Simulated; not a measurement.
# SeO2Gd2, PBE: a self-consistent calculation at fixed positions

Program: an electronic-structure code (development build), plane waves with its own PAW datasets. The cell matches entry 2310835 of the Crystallography Open Database, at 1.013 times its volume per atom.

## Input

Lengths are in Å, energies in eV and positions fractional. Keys for the starting density, mixing and convergence are left out.

```yaml
crystal:
  lattice:
    - [3.889634, 0.0, 0.0]
    - [-1.944817, 3.368525, 0.0]
    - [0.0, 0.0, 6.883437]
  atoms:
    - { symbol: Se, position: [0.0, 0.0, 0.0] }
    - { symbol: O, position: [0.3333, 0.6667, 0.62] }
    - { symbol: O, position: [0.6667, 0.3333, 0.38] }
    - { symbol: Gd, position: [0.3333, 0.6667, 0.29] }
    - { symbol: Gd, position: [0.6667, 0.3333, 0.71] }
kpoints:
  mp_grid: { grid: [5, 5, 3], shift: [0.0, 0.0, 0.0] }
magnetization:
  spin_polarized: false
scf:
  occupations: { method: fermi_dirac }
  lower_state_search: "off"
hamiltonian:
  pseudopotentials: { kind: paw }
  xc: pbe
basis:
  ecutwfc: 420
```

## Result

- Free energy: -25263.7028 eV per cell, -5052.7406 eV per atom (its zero depends on the PAW datasets)
- Energy extrapolated to zero smearing: -25262.9462 eV per cell
- Valence electrons: 64
- k-points at the start of the run: 24
- Spin: not polarised

Electrons near each atom are the smooth valence density's integral over a sphere (radii in Å: Se 1.40, O 0.95, Gd 1.40). The spheres may overlap, only waves up to 11 Å⁻¹ are summed, and the values aren't ionic charges.

| Atom | Electrons |
|---|---|
| Se 1 | 15.10 |
| O 2 | 5.66 |
| O 3 | 5.66 |
| Gd 4 | 15.91 |
| Gd 5 | 15.91 |

Long-wave Fourier components of the smooth valence density, as its integral over the cell times exp(-iG·r), in electrons:

| h k l | d, Å | Re | Im |
|---|---|---|---|
| 0 0 1 | 6.883 | -1.44 | 0.00 |
| 0 0 2 | 3.442 | -7.99 | 0.00 |
| 0 1 0 | 3.369 | -4.69 | 0.00 |
| 1 0 0 | 3.369 | -4.69 | 0.00 |
| 1 -1 0 | 3.369 | -4.70 | 0.00 |
| 0 1 1 | 3.026 | 29.3 | 0.00 |
| 0 1 -1 | 3.026 | 4.64 | 0.00 |
| 1 0 1 | 3.026 | 4.64 | 0.00 |
| 1 0 -1 | 3.026 | 29.3 | 0.00 |
| 1 -1 1 | 3.026 | 29.3 | 0.00 |
| 1 -1 -1 | 3.026 | 4.65 | 0.00 |
| 0 1 2 | 2.407 | 15.9 | 0.00 |
| 0 1 -2 | 2.407 | 16.9 | 0.00 |
| 1 0 2 | 2.407 | 16.9 | 0.00 |

This state isn't known to be the ground state.
